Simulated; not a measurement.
# Mg2Na2Sb2, HSE06: a self-consistent calculation at fixed positions

Program: an electronic-structure code (development build), plane waves with its own PAW datasets. The cell is a known structure type with other elements put in, at an estimated volume. It was generated, and needn't be a real material.

## Input

Lengths are in Å, energies in eV and positions fractional. Keys for the starting density, mixing and convergence are left out.

```yaml
crystal:
  lattice:
    - [4.529873, 0.0, 0.0]
    - [0.0, 4.529873, 0.0]
    - [0.0, 0.0, 7.64161]
  atoms:
    - { symbol: Mg, position: [0.75, 0.25, 0.5] }
    - { symbol: Mg, position: [0.25, 0.75, 0.5] }
    - { symbol: Na, position: [0.25, 0.25, 0.153] }
    - { symbol: Na, position: [0.75, 0.75, 0.847] }
    - { symbol: Sb, position: [0.25, 0.25, 0.721] }
    - { symbol: Sb, position: [0.75, 0.75, 0.279] }
kpoints:
  mp_grid: { grid: [2, 2, 1], shift: [0, 0, 0] }
magnetization:
  spin_polarized: false
scf:
  occupations: { method: fermi_dirac }
hamiltonian:
  pseudopotentials: { kind: paw }
  xc: hse06
basis:
  ecutwfc: 420
```

## Result

The hybrid ran on the mesh above. Its free energy and density were then corrected to a 4×4×3 mesh, by adding the change that a PBE run showed between the two meshes.

- Free energy: -19802.4876 eV per cell, -3300.4146 eV per atom (its zero depends on the PAW datasets)
- Valence electrons: 68
- k-points at the start of the run: 3
- Spin: not polarised

Electrons near each atom are the smooth valence density's integral over a sphere (radii in Å: Mg 1.40, Na 1.40, Sb 1.40). The spheres may overlap, only waves up to 11 Å⁻¹ are summed, and the values aren't ionic charges.

| Atom | Electrons |
|---|---|
| Mg 1 | 9.02 |
| Mg 2 | 9.02 |
| Na 3 | 8.21 |
| Na 4 | 8.21 |
| Sb 5 | 13.27 |
| Sb 6 | 13.27 |

Long-wave Fourier components of the smooth valence density, as its integral over the cell times exp(-iG·r), in electrons:

| h k l | d, Å | Re | Im |
|---|---|---|---|
| 0 0 1 | 7.642 | -13.9 | 0.00 |
| 0 1 1 | 3.897 | 9.37 | 0.00 |
| 0 1 -1 | 3.897 | -9.37 | 0.00 |
| 1 0 1 | 3.897 | 9.37 | 0.00 |
| 1 0 -1 | 3.897 | -9.37 | 0.00 |
| 0 0 2 | 3.821 | -9.38 | 0.00 |
| 1 1 0 | 3.203 | -17.8 | 0.00 |
| 1 -1 0 | 3.203 | 17.8 | 0.00 |
| 1 1 1 | 2.954 | -18.4 | 0.00 |
| 1 1 -1 | 2.954 | -18.4 | 0.00 |
| 1 -1 1 | 2.954 | 18.4 | 0.00 |
| 1 -1 -1 | 2.954 | 18.4 | 0.00 |
| 0 1 2 | 2.921 | -18.6 | 0.00 |
| 0 1 -2 | 2.921 | 18.6 | 0.00 |

This state isn't known to be the ground state.
